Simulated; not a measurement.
# C4Br4S4Cu4, r2SCAN: a self-consistent calculation at fixed positions

Program: an electronic-structure code (development build), plane waves with its own PAW datasets. The cell is a known structure type with other elements put in, at an estimated volume. It was generated, and needn't be a real material.

## Input

Lengths are in Å, energies in eV and positions fractional. Keys for the starting density, mixing and convergence are left out.

```yaml
crystal:
  lattice:
    - [9.389867, 0.0, 0.0]
    - [0.0, 8.615727, 0.0]
    - [0.0, 0.0, 3.882049]
  atoms:
    - { symbol: C, position: [0.25, 0.22347, 0.5] }
    - { symbol: C, position: [0.75, 0.77653, 0.5] }
    - { symbol: Br, position: [0.25, 0.9779, 0.0] }
    - { symbol: Br, position: [0.75, 0.0221, 0.0] }
    - { symbol: C, position: [0.5, 0.5, 0.5] }
    - { symbol: C, position: [0.0, 0.5, 0.5] }
    - { symbol: S, position: [0.4852, 0.2428, 0.5] }
    - { symbol: S, position: [0.5148, 0.7572, 0.5] }
    - { symbol: S, position: [0.9852, 0.7572, 0.5] }
    - { symbol: S, position: [0.0148, 0.2428, 0.5] }
    - { symbol: Br, position: [0.25, 0.5371, 0.0] }
    - { symbol: Br, position: [0.75, 0.4629, 0.0] }
    - { symbol: Cu, position: [0.5758, 0.2064, 0.0] }
    - { symbol: Cu, position: [0.4242, 0.7936, 0.0] }
    - { symbol: Cu, position: [0.0758, 0.7936, 0.0] }
    - { symbol: Cu, position: [0.9242, 0.2064, 0.0] }
kpoints:
  mp_grid: { grid: [2, 2, 5], shift: [0.0, 0.0, 0.0] }
magnetization:
  spin_polarized: false
scf:
  occupations: { method: fermi_dirac, width: 0.0124 }
  lower_state_search: "off"
hamiltonian:
  pseudopotentials: { kind: paw }
  xc: r2scan
basis:
  ecutwfc: 500
```

## Result

- Free energy: -42304.4857 eV per cell, -2644.0304 eV per atom (its zero depends on the PAW datasets)
- Energy extrapolated to zero smearing: -42304.4841 eV per cell
- Valence electrons: 144
- k-points at the start of the run: 12
- Spin: not polarised

Electrons near each atom are the smooth valence density's integral over a sphere (radii in Å: C 1.06, Br 1.40, S 1.32, Cu 1.40). The spheres may overlap, only waves up to 11 Å⁻¹ are summed, and the values aren't ionic charges.

| Atom | Electrons |
|---|---|
| C 1 | 2.99 |
| C 2 | 2.99 |
| Br 3 | 6.18 |
| Br 4 | 6.18 |
| C 5 | 3.01 |
| C 6 | 3.01 |
| S 7 | 5.43 |
| S 8 | 5.43 |
| S 9 | 5.43 |
| S 10 | 5.43 |
| Br 11 | 5.93 |
| Br 12 | 5.93 |
| Cu 13 | 18.91 |
| Cu 14 | 18.91 |
| Cu 15 | 18.91 |
| Cu 16 | 18.91 |

Long-wave Fourier components of the smooth valence density, as its integral over the cell times exp(-iG·r), in electrons:

| h k l | d, Å | Re | Im |
|---|---|---|---|
| 0 1 0 | 8.616 | 14.7 | 0.00 |
| 1 1 0 | 6.348 | 26.8 | 0.00 |
| 1 -1 0 | 6.348 | -26.8 | 0.00 |
| 2 0 0 | 4.695 | 36.0 | 0.00 |
| 0 2 0 | 4.308 | -54.7 | 0.00 |
| 2 1 0 | 4.123 | 4.28 | 0.00 |
| 2 -1 0 | 4.123 | 4.28 | 0.00 |
| 1 2 0 | 3.916 | 12.0 | 0.00 |
| 1 -2 0 | 3.916 | -12.0 | 0.00 |
| 0 0 1 | 3.882 | 54.9 | 0.00 |
| 0 1 1 | 3.539 | 20.5 | 0.00 |
| 0 1 -1 | 3.539 | 20.5 | 0.00 |
| 1 1 1 | 3.312 | 34.9 | 0.00 |
| 1 1 -1 | 3.312 | 34.9 | 0.00 |

This state isn't known to be the ground state.
